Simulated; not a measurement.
# RbZn4As3, PBE: a self-consistent calculation at fixed positions

Program: an electronic-structure code (development build), plane waves with its own PAW datasets. The cell is strained, with displaced atoms. It was generated, and needn't be a real material.

## Input

Lengths are in Å, energies in eV and positions fractional. Keys for the starting density, mixing and convergence are left out.

```yaml
crystal:
  lattice:
    - [4.224524, 0.062464, -0.052183]
    - [0.062464, 4.137365, 0.109696]
    - [-0.129539, 0.272308, 10.430008]
  atoms:
    - { symbol: Rb, position: [0.000523, 0.019817, 0.496679] }
    - { symbol: Zn, position: [0.003974, 0.47909, 0.154125] }
    - { symbol: Zn, position: [0.526029, 0.000404, 0.170957] }
    - { symbol: Zn, position: [0.978935, 0.524249, 0.843584] }
    - { symbol: Zn, position: [0.479935, 0.968474, 0.846219] }
    - { symbol: As, position: [0.515798, 0.51566, 0.305559] }
    - { symbol: As, position: [0.518929, 0.495849, 0.715784] }
    - { symbol: As, position: [0.989547, 0.003933, 0.989201] }
kpoints:
  mp_grid: { grid: [4, 4, 2], shift: [0.5, 0.0, 0.5] }
magnetization:
  spin_polarized: false
scf:
  occupations: { method: fermi_dirac, width: 0.0286 }
  lower_state_search: "off"
hamiltonian:
  pseudopotentials: { kind: paw }
  xc: pbe
basis:
  ecutwfc: 420
```

## Result

- Free energy: -31113.8009 eV per cell, -3889.2251 eV per atom (its zero depends on the PAW datasets)
- Energy extrapolated to zero smearing: -31113.8009 eV per cell
- Valence electrons: 102
- k-points at the start of the run: 16
- Spin: not polarised

Electrons near each atom are the smooth valence density's integral over a sphere (radii in Å: Rb 1.40, Zn 1.40, As 1.40). The spheres may overlap, only waves up to 11 Å⁻¹ are summed, and the values aren't ionic charges.

| Atom | Electrons |
|---|---|
| Rb 1 | 7.47 |
| Zn 2 | 11.14 |
| Zn 3 | 11.19 |
| Zn 4 | 11.37 |
| Zn 5 | 11.33 |
| As 6 | 14.11 |
| As 7 | 14.18 |
| As 8 | 14.23 |

Long-wave Fourier components of the smooth valence density, as its integral over the cell times exp(-iG·r), in electrons:

| h k l | d, Å | Re | Im |
|---|---|---|---|
| 0 0 1 | 10.416 | 23.1 | 0.80 |
| 0 0 2 | 5.208 | -19.5 | 5.86 |
| 1 0 0 | 4.222 | -6.18 | 4.83 |
| 0 1 0 | 4.132 | -6.39 | 1.96 |
| 1 0 -1 | 3.949 | 12.7 | -0.01 |
| 0 1 1 | 3.913 | 9.61 | 0.65 |
| 1 0 1 | 3.878 | 14.2 | 1.42 |
| 0 1 -1 | 3.772 | 14.3 | 1.73 |
| 0 0 3 | 3.472 | -13.4 | 1.17 |
| 0 1 2 | 3.324 | 27.2 | -2.03 |
| 1 0 -2 | 3.322 | 33.9 | -0.23 |
| 1 0 2 | 3.239 | 34.6 | -3.85 |
| 0 1 -2 | 3.156 | 35.3 | -2.12 |
| 1 1 0 | 3.000 | 1.17 | -5.07 |

This state isn't known to be the ground state.
